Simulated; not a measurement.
# Li6Pr2Br4, PBE: a self-consistent calculation at fixed positions

Program: an electronic-structure code (development build), plane waves with its own PAW datasets. The cell is a known structure type with other elements put in, at an estimated volume. It was generated, and needn't be a real material.

## Input

Lengths are in Å, energies in eV and positions fractional. Keys for the starting density, mixing and convergence are left out.

```yaml
crystal:
  lattice:
    - [0.0, 8.00134125, 0.0]
    - [4.61957981, 0.0, 0.0]
    - [0.0, 0.0, 7.35914129]
  atoms:
    - { symbol: Li, position: [0.33335, 0.99995, 0.644] }
    - { symbol: Li, position: [0.83335, 0.49995, 0.644] }
    - { symbol: Li, position: [0.16665, 0.50005, 0.356] }
    - { symbol: Li, position: [0.66665, 5.0e-05, 0.356] }
    - { symbol: Li, position: [0.0, 0.0, 0.5] }
    - { symbol: Li, position: [0.5, 0.5, 0.5] }
    - { symbol: Pr, position: [0.0, 0.0, 0.0], spin: -1.0 }
    - { symbol: Pr, position: [0.5, 0.5, 0.0], spin: 1.0 }
    - { symbol: Br, position: [0.33335, 0.99995, 0.25219] }
    - { symbol: Br, position: [0.83335, 0.49995, 0.25219] }
    - { symbol: Br, position: [0.16665, 0.50005, 0.74781] }
    - { symbol: Br, position: [0.66665, 5.0e-05, 0.74781] }
kpoints:
  mp_grid: { grid: [3, 4, 3], shift: [0.5, 0.0, 0.0] }
magnetization:
  spin_polarized: true
scf:
  occupations: { method: fermi_dirac }
  lower_state_search: "off"
hamiltonian:
  pseudopotentials: { kind: paw }
  xc: pbe
basis:
  ecutwfc: 420
```

## Result

- Free energy: -26236.3272 eV per cell, -2186.3606 eV per atom (its zero depends on the PAW datasets)
- Valence electrons: 72
- Spin: collinear
- Total spin moment of the cell: about 0.0 μB

Electrons near each atom are the smooth valence density's integral over a sphere (radii in Å: Li 1.40, Pr 1.40, Br 1.40). The spheres may overlap, only waves up to 11 Å⁻¹ are summed, and the values aren't ionic charges. The spin moments are the program's own, from other spheres that don't overlap.

| Atom | Electrons | Spin moment, μB |
|---|---|---|
| Li 1 | 2.57 | 0.00 |
| Li 2 | 2.57 | 0.00 |
| Li 3 | 2.57 | 0.00 |
| Li 4 | 2.57 | 0.00 |
| Li 5 | 2.55 | -0.02 |
| Li 6 | 2.55 | 0.02 |
| Pr 7 | 10.47 | -2.58 |
| Pr 8 | 10.47 | 2.58 |
| Br 9 | 6.07 | 0.00 |
| Br 10 | 6.07 | 0.00 |
| Br 11 | 6.07 | 0.00 |
| Br 12 | 6.07 | 0.00 |

Long-wave Fourier components of the smooth valence density, as its integral over the cell times exp(-iG·r), in electrons:

| h k l | d, Å | Re | Im |
|---|---|---|---|
| 0 0 1 | 7.359 | 9.92 | 0.00 |
| 1 1 0 | 4.001 | 7.29 | 0.00 |
| 1 -1 0 | 4.001 | 7.28 | 0.00 |
| 2 0 0 | 4.001 | 7.31 | 0.00 |
| 0 0 2 | 3.680 | 1.13 | 0.00 |
| 1 1 1 | 3.515 | 5.15 | 0.00 |
| 1 1 -1 | 3.515 | 19.4 | 0.00 |
| 1 -1 1 | 3.515 | 5.15 | 0.00 |
| 1 -1 -1 | 3.515 | 19.4 | 0.00 |
| 2 0 1 | 3.515 | 19.4 | 0.00 |
| 2 0 -1 | 3.515 | 5.18 | 0.00 |
| 1 1 2 | 2.708 | 13.1 | 0.00 |
| 1 1 -2 | 2.708 | 24.0 | 0.00 |
| 1 -1 2 | 2.708 | 13.1 | 0.00 |

This state isn't known to be the ground state. An open f shell has many self-consistent states, and a run often ends in a higher one.
